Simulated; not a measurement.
# LiBa2OsO6, PBE: a self-consistent calculation at fixed positions

Program: an electronic-structure code (development build), plane waves with its own PAW datasets. The cell is strained, with displaced atoms. It was generated, and needn't be a real material.

## Input

Lengths are in Å, energies in eV and positions fractional. Keys for the starting density, mixing and convergence are left out.

```yaml
crystal:
  lattice:
    - [0.088663, 4.144605, 4.185534]
    - [4.157963, 0.100943, 4.173255]
    - [4.161164, 4.135527, 0.097741]
  atoms:
    - { symbol: Li, position: [0.487488, 0.499816, 0.507285] }
    - { symbol: Ba, position: [0.247479, 0.256189, 0.245826] }
    - { symbol: Ba, position: [0.750409, 0.736405, 0.751733] }
    - { symbol: Os, position: [0.006966, 0.998148, 0.992788] }
    - { symbol: O, position: [0.761673, 0.218208, 0.243907] }
    - { symbol: O, position: [0.240044, 0.761175, 0.236196] }
    - { symbol: O, position: [0.230343, 0.764386, 0.773231] }
    - { symbol: O, position: [0.768237, 0.24234, 0.764015] }
    - { symbol: O, position: [0.239468, 0.239922, 0.761418] }
    - { symbol: O, position: [0.781335, 0.757996, 0.229704] }
kpoints:
  mp_grid: { grid: [4, 4, 4], shift: [0.5, 0.0, 0.5] }
magnetization:
  spin_polarized: false
scf:
  occupations: { method: fermi_dirac }
  lower_state_search: "off"
hamiltonian:
  pseudopotentials: { kind: paw }
  xc: pbe
basis:
  ecutwfc: 420
```

## Result

- Free energy: -26898.6438 eV per cell, -2689.8644 eV per atom (its zero depends on the PAW datasets)
- Energy extrapolated to zero smearing: -26898.5625 eV per cell
- Valence electrons: 75
- k-points at the start of the run: 32
- Spin: not polarised

Electrons near each atom are the smooth valence density's integral over a sphere (radii in Å: Li 1.40, Ba 1.40, Os 1.40, O 0.95). The spheres may overlap, only waves up to 11 Å⁻¹ are summed, and the values aren't ionic charges.

| Atom | Electrons |
|---|---|
| Li 1 | 2.98 |
| Ba 2 | 7.37 |
| Ba 3 | 7.37 |
| Os 4 | 15.78 |
| O 5 | 5.65 |
| O 6 | 5.65 |
| O 7 | 5.69 |
| O 8 | 5.66 |
| O 9 | 5.64 |
| O 10 | 5.66 |

Long-wave Fourier components of the smooth valence density, as its integral over the cell times exp(-iG·r), in electrons:

| h k l | d, Å | Re | Im |
|---|---|---|---|
| 1 1 1 | 4.858 | 14.1 | 0.00 |
| 1 0 0 | 4.721 | 13.3 | -0.79 |
| 0 0 1 | 4.707 | 13.0 | 0.59 |
| 0 1 0 | 4.702 | 11.8 | 0.19 |
| 1 1 0 | 4.129 | 13.2 | 0.54 |
| 0 1 1 | 4.114 | 13.4 | 0.44 |
| 1 0 1 | 4.088 | 13.2 | -0.48 |
| 1 2 1 | 2.944 | 8.58 | -0.22 |
| 2 1 1 | 2.944 | 8.57 | 2.10 |
| 1 1 2 | 2.932 | 8.52 | 1.33 |
| 1 0 -1 | 2.885 | 8.24 | -0.63 |
| 1 -1 0 | 2.868 | 8.02 | -0.67 |
| 0 1 -1 | 2.867 | 7.83 | 1.13 |
| 2 2 1 | 2.524 | 5.58 | -0.11 |

This state isn't known to be the ground state.
